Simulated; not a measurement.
# Cl2Yb2O2, PBE0: a self-consistent calculation at fixed positions

Program: an electronic-structure code (development build), plane waves with its own PAW datasets. The cell is a known structure type with other elements put in, at an estimated volume. It was generated, and needn't be a real material.

## Input

Lengths are in Å, energies in eV and positions fractional. Keys for the starting density, mixing and convergence are left out.

```yaml
crystal:
  lattice:
    - [3.746507, 0.0, 0.0]
    - [0.0, 3.746507, 0.0]
    - [0.0, 0.0, 8.22515]
  atoms:
    - { symbol: Cl, position: [0.0, 0.5, 0.67] }
    - { symbol: Cl, position: [0.5, 0.0, 0.33] }
    - { symbol: Yb, position: [0.0, 0.5, 0.133] }
    - { symbol: Yb, position: [0.5, 0.0, 0.867] }
    - { symbol: O, position: [0.0, 0.0, 0.0] }
    - { symbol: O, position: [0.5, 0.5, 0.0] }
kpoints:
  mp_grid: { grid: [3, 3, 1], shift: [0, 0, 0] }
magnetization:
  spin_polarized: false
scf:
  occupations: { method: fermi_dirac }
hamiltonian:
  pseudopotentials: { kind: paw }
  xc: pbe0
basis:
  ecutwfc: 420
```

## Result

The hybrid ran on the mesh above. Its free energy and density were then corrected to a 5×5×3 mesh, by adding the change that a PBE run showed between the two meshes.

- Free energy: -30886.9589 eV per cell, -5147.8265 eV per atom (its zero depends on the PAW datasets)
- Valence electrons: 74
- k-points at the start of the run: 3
- Spin: not polarised

Electrons near each atom are the smooth valence density's integral over a sphere (radii in Å: Cl 1.28, Yb 1.40, O 0.95). The spheres may overlap, only waves up to 11 Å⁻¹ are summed, and the values aren't ionic charges.

| Atom | Electrons |
|---|---|
| Cl 1 | 6.22 |
| Cl 2 | 6.22 |
| Yb 3 | 22.13 |
| Yb 4 | 22.13 |
| O 5 | 5.82 |
| O 6 | 5.82 |

Long-wave Fourier components of the smooth valence density, as the integral over the cell of the density times exp(-iG·r), in electrons:

| h k l | d, Å | Re | Im |
|---|---|---|---|
| 0 0 1 | 8.225 | 35.4 | 0.00 |
| 0 0 2 | 4.113 | 1.62 | 0.00 |
| 0 1 1 | 3.409 | 0.00 | 18.5 |
| 0 1 -1 | 3.409 | 0.00 | -18.5 |
| 1 0 1 | 3.409 | 0.00 | -18.5 |
| 1 0 -1 | 3.409 | 0.00 | 18.5 |
| 0 1 2 | 2.770 | 0.00 | 36.2 |
| 0 1 -2 | 2.770 | 0.00 | -36.2 |
| 1 0 2 | 2.770 | 0.00 | -36.2 |
| 1 0 -2 | 2.770 | 0.00 | 36.2 |
| 0 0 3 | 2.742 | -10.4 | 0.00 |
| 1 1 0 | 2.649 | -27.4 | 0.00 |
| 1 -1 0 | 2.649 | -27.4 | 0.00 |
| 1 1 1 | 2.522 | -9.05 | 0.00 |

A later search on this cell and these settings reached a state 14 meV per atom lower, so the state above isn't the ground state.
